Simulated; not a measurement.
# Hf2Co4In2Li4Au2, PBE: a self-consistent calculation at fixed positions

Program: an electronic-structure code (development build), plane waves with its own PAW datasets. The cell is a stack of two films. It was generated, and needn't be a real material.

## Input

Lengths are in Å, energies in eV and positions fractional. Keys for the starting density, mixing and convergence are left out.

```yaml
crystal:
  lattice:
    - [4.89378, -0.093131, 0.065398]
    - [2.527544, -4.144848, 0.06788]
    - [0.160987, -0.099999, 12.331585]
  atoms:
    - { symbol: Hf, position: [0.10512, 0.911008, 0.061103] }
    - { symbol: Hf, position: [0.438721, 0.266177, 0.159108] }
    - { symbol: Co, position: [0.908474, 0.689493, 0.297259] }
    - { symbol: Co, position: [0.407645, 0.715915, 0.29253] }
    - { symbol: Co, position: [0.912623, 0.191565, 0.305165] }
    - { symbol: Co, position: [0.756264, 0.572326, 0.126067] }
    - { symbol: In, position: [0.068217, 0.755218, 0.583023] }
    - { symbol: In, position: [0.494218, 0.05498, 0.887465] }
    - { symbol: Li, position: [0.427096, 0.094624, 0.641336] }
    - { symbol: Li, position: [0.795435, 0.381961, 0.945886] }
    - { symbol: Au, position: [0.799681, 0.405931, 0.48926] }
    - { symbol: Au, position: [0.088038, 0.749214, 0.824145] }
    - { symbol: Li, position: [0.437654, 0.090177, 0.425245] }
    - { symbol: Li, position: [0.77684, 0.436744, 0.723395] }
kpoints:
  mp_grid: { grid: [4, 5, 2], shift: [0.5, 0.0, 0.5] }
magnetization:
  spin_polarized: false
scf:
  occupations: { method: methfessel_paxton, width: 0.0315 }
  lower_state_search: "off"
hamiltonian:
  pseudopotentials: { kind: paw }
  xc: pbe
basis:
  ecutwfc: 420
```

## Result

- Free energy: -90260.5589 eV per cell, -6447.1828 eV per atom (its zero depends on the PAW datasets)
- Energy extrapolated to zero smearing: -90260.5585 eV per cell
- Valence electrons: 196
- k-points at the start of the run: 20
- Spin: not polarised

Electrons near each atom are the smooth valence density's integral over a sphere (radii in Å: Hf 1.40, Co 1.39, In 1.40, Li 1.40, Au 1.40). The spheres may overlap, only waves up to 11 Å⁻¹ are summed, and the values aren't ionic charges.

| Atom | Electrons |
|---|---|
| Hf 1 | 23.91 |
| Hf 2 | 23.95 |
| Co 3 | 16.66 |
| Co 4 | 16.75 |
| Co 5 | 16.81 |
| Co 6 | 16.75 |
| In 7 | 11.40 |
| In 8 | 11.52 |
| Li 9 | 2.61 |
| Li 10 | 3.04 |
| Au 11 | 17.81 |
| Au 12 | 17.86 |
| Li 13 | 2.79 |
| Li 14 | 2.58 |

Long-wave Fourier components of the smooth valence density, as its integral over the cell times exp(-iG·r), in electrons:

| h k l | d, Å | Re | Im |
|---|---|---|---|
| 0 0 1 | 12.327 | 20.3 | -56.0 |
| 0 0 2 | 6.164 | -17.2 | -8.64 |
| 1 1 0 | 4.271 | 22.1 | 0.98 |
| 1 0 0 | 4.129 | 23.1 | 5.91 |
| 0 0 3 | 4.109 | -18.3 | 5.58 |
| 0 1 0 | 4.096 | -3.79 | 18.6 |
| 1 1 1 | 4.075 | -17.6 | 10.8 |
| 1 1 -1 | 3.998 | 19.3 | 19.6 |
| 1 0 1 | 3.932 | 4.07 | -12.3 |
| 0 1 1 | 3.905 | 11.4 | 16.9 |
| 1 0 -1 | 3.899 | -22.2 | -25.8 |
| 0 1 -1 | 3.868 | 29.3 | -7.16 |
| 1 1 2 | 3.563 | 14.4 | -16.6 |
| 1 1 -2 | 3.461 | 1.91 | -14.3 |

This state isn't known to be the ground state.
